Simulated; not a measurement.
# Sr2Cu2O4, PBE +U: a self-consistent calculation at fixed positions

Program: an electronic-structure code (development build), plane waves with its own PAW datasets. The cell is strained, with displaced atoms. It was generated, and needn't be a real material.

## Input

Lengths are in Å, energies in eV and positions fractional. Keys for the starting density, mixing and convergence are left out.

```yaml
crystal:
  lattice:
    - [3.563148, -0.012071, 0.012575]
    - [1.809215, -8.254087, 0.021991]
    - [-0.01383, 0.007543, -3.967917]
  atoms:
    - { symbol: Sr, position: [0.300296, 0.300924, 0.745337] }
    - { symbol: Sr, position: [0.656561, 0.643691, 0.278021] }
    - { symbol: Cu, position: [0.118772, 0.868859, 0.741315], spin: 1.0 }
    - { symbol: Cu, position: [0.938313, 0.130148, 0.207934], spin: 1.0 }
    - { symbol: O, position: [0.972088, 0.10047, 0.800829] }
    - { symbol: O, position: [0.037818, 0.873862, 0.223374] }
    - { symbol: O, position: [0.23799, 0.652769, 0.782653] }
    - { symbol: O, position: [0.809451, 0.359027, 0.249712] }
kpoints:
  mp_grid: { grid: [5, 3, 5], shift: [0.0, 0.0, 0.0] }
magnetization:
  spin_polarized: true
scf:
  occupations: { method: fermi_dirac }
hamiltonian:
  pseudopotentials: { kind: paw }
  xc: pbe
  hubbard:
    projectors: all-electron-ortho-atomic
    sites: [{ species: Cu, l: d, u: 2.41, j: 0.72 }]
basis:
  ecutwfc: 420
```

## Result

- Free energy: -22609.5235 eV per cell, -2826.1904 eV per atom (its zero depends on the PAW datasets)
- Energy extrapolated to zero smearing: -22609.4881 eV per cell
- Valence electrons: 82
- k-points at the start of the run: 38
- Spin: collinear
- Total spin moment of the cell: about 0.2 μB

Electrons near each atom are the smooth valence density's integral over a sphere (radii in Å: Sr 1.40, Cu 1.40, O 0.95). The spheres may overlap, only waves up to 11 Å⁻¹ are summed, and the values aren't ionic charges. The spin moments are the program's own, from other spheres that don't overlap.

| Atom | Electrons | Spin moment, μB |
|---|---|---|
| Sr 1 | 8.16 | 0.00 |
| Sr 2 | 8.18 | 0.00 |
| Cu 3 | 19.32 | 0.12 |
| Cu 4 | 19.70 | 0.01 |
| O 5 | 5.83 | 0.01 |
| O 6 | 5.59 | 0.05 |
| O 7 | 5.66 | 0.02 |
| O 8 | 5.64 | 0.00 |

Long-wave Fourier components of the smooth valence density, as its integral over the cell times exp(-iG·r), in electrons:

| h k l | d, Å | Re | Im |
|---|---|---|---|
| 0 1 0 | 8.248 | 18.3 | -0.34 |
| 0 2 0 | 4.124 | -10.3 | -1.98 |
| 0 0 1 | 3.968 | 5.60 | 0.27 |
| 0 1 -1 | 3.581 | 18.3 | -6.37 |
| 0 1 1 | 3.570 | -10.1 | -1.04 |
| 1 1 0 | 3.487 | 37.9 | -8.00 |
| 1 0 0 | 3.478 | 32.4 | -5.83 |
| 1 2 0 | 2.999 | 15.9 | 4.28 |
| 1 -1 0 | 2.981 | 11.6 | -0.90 |
| 0 2 -1 | 2.865 | 18.1 | -3.22 |
| 0 2 1 | 2.854 | -17.7 | -7.22 |
| 0 3 0 | 2.749 | -10.9 | 2.00 |
| 1 1 -1 | 2.630 | 20.0 | -1.48 |
| 1 0 -1 | 2.623 | -22.2 | 3.17 |

This state isn't known to be the ground state.
